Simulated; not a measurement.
# LiZnP, r2SCAN: a self-consistent calculation at fixed positions

Program: an electronic-structure code (development build), plane waves with its own PAW datasets. The cell matches entry 1538772 of the Crystallography Open Database, at 1.005 times its volume per atom.

## Input

Lengths are in Å, energies in eV and positions fractional. Keys for the starting density, mixing and convergence are left out.

```yaml
crystal:
  lattice:
    - [0.0, 2.894395, 2.894395]
    - [2.894395, 0.0, 2.894395]
    - [2.894395, 2.894395, 0.0]
  atoms:
    - { symbol: Li, position: [0.75, 0.75, 0.75] }
    - { symbol: Zn, position: [0.25, 0.25, 0.25] }
    - { symbol: P, position: [0.0, 0.0, 0.0] }
kpoints:
  mp_grid: { grid: [5, 5, 5], shift: [0.0, 0.0, 0.0] }
magnetization:
  spin_polarized: false
scf:
  occupations: { method: fermi_dirac }
  lower_state_search: "off"
hamiltonian:
  pseudopotentials: { kind: paw }
  xc: r2scan
basis:
  ecutwfc: 500
```

## Result

- Free energy: -4291.8980 eV per cell, -1430.6327 eV per atom (its zero depends on the PAW datasets)
- Energy extrapolated to zero smearing: -4291.8980 eV per cell
- Valence electrons: 20
- k-points at the start of the run: 10
- Spin: not polarised

Electrons near each atom are the smooth valence density's integral over a sphere (radii in Å: Li 1.40, Zn 1.40, P 1.39). The spheres may overlap, only waves up to 11 Å⁻¹ are summed, and the values aren't ionic charges.

| Atom | Electrons |
|---|---|
| Li 1 | 2.87 |
| Zn 2 | 11.24 |
| P 3 | 4.61 |

Long-wave Fourier components of the smooth valence density, as its integral over the cell times exp(-iG·r), in electrons:

| h k l | d, Å | Re | Im |
|---|---|---|---|
| 0 0 1 | 3.342 | 2.27 | -6.94 |
| 0 1 0 | 3.342 | 2.27 | -6.94 |
| 1 0 0 | 3.342 | 2.27 | -6.94 |
| 1 1 1 | 3.342 | 2.27 | 6.94 |
| 0 1 1 | 2.894 | -8.40 | 0.00 |
| 1 0 1 | 2.894 | -8.40 | 0.00 |
| 1 1 0 | 2.894 | -8.40 | 0.00 |
| 0 1 -1 | 2.047 | 8.35 | 0.00 |
| 1 0 -1 | 2.047 | 8.35 | 0.00 |
| 1 1 2 | 2.047 | 8.35 | 0.00 |
| 1 2 1 | 2.047 | 8.35 | 0.00 |
| 1 -1 0 | 2.047 | 8.35 | 0.00 |
| 2 1 1 | 2.047 | 8.35 | 0.00 |
| 0 1 2 | 1.745 | -0.08 | 4.29 |

This state isn't known to be the ground state.
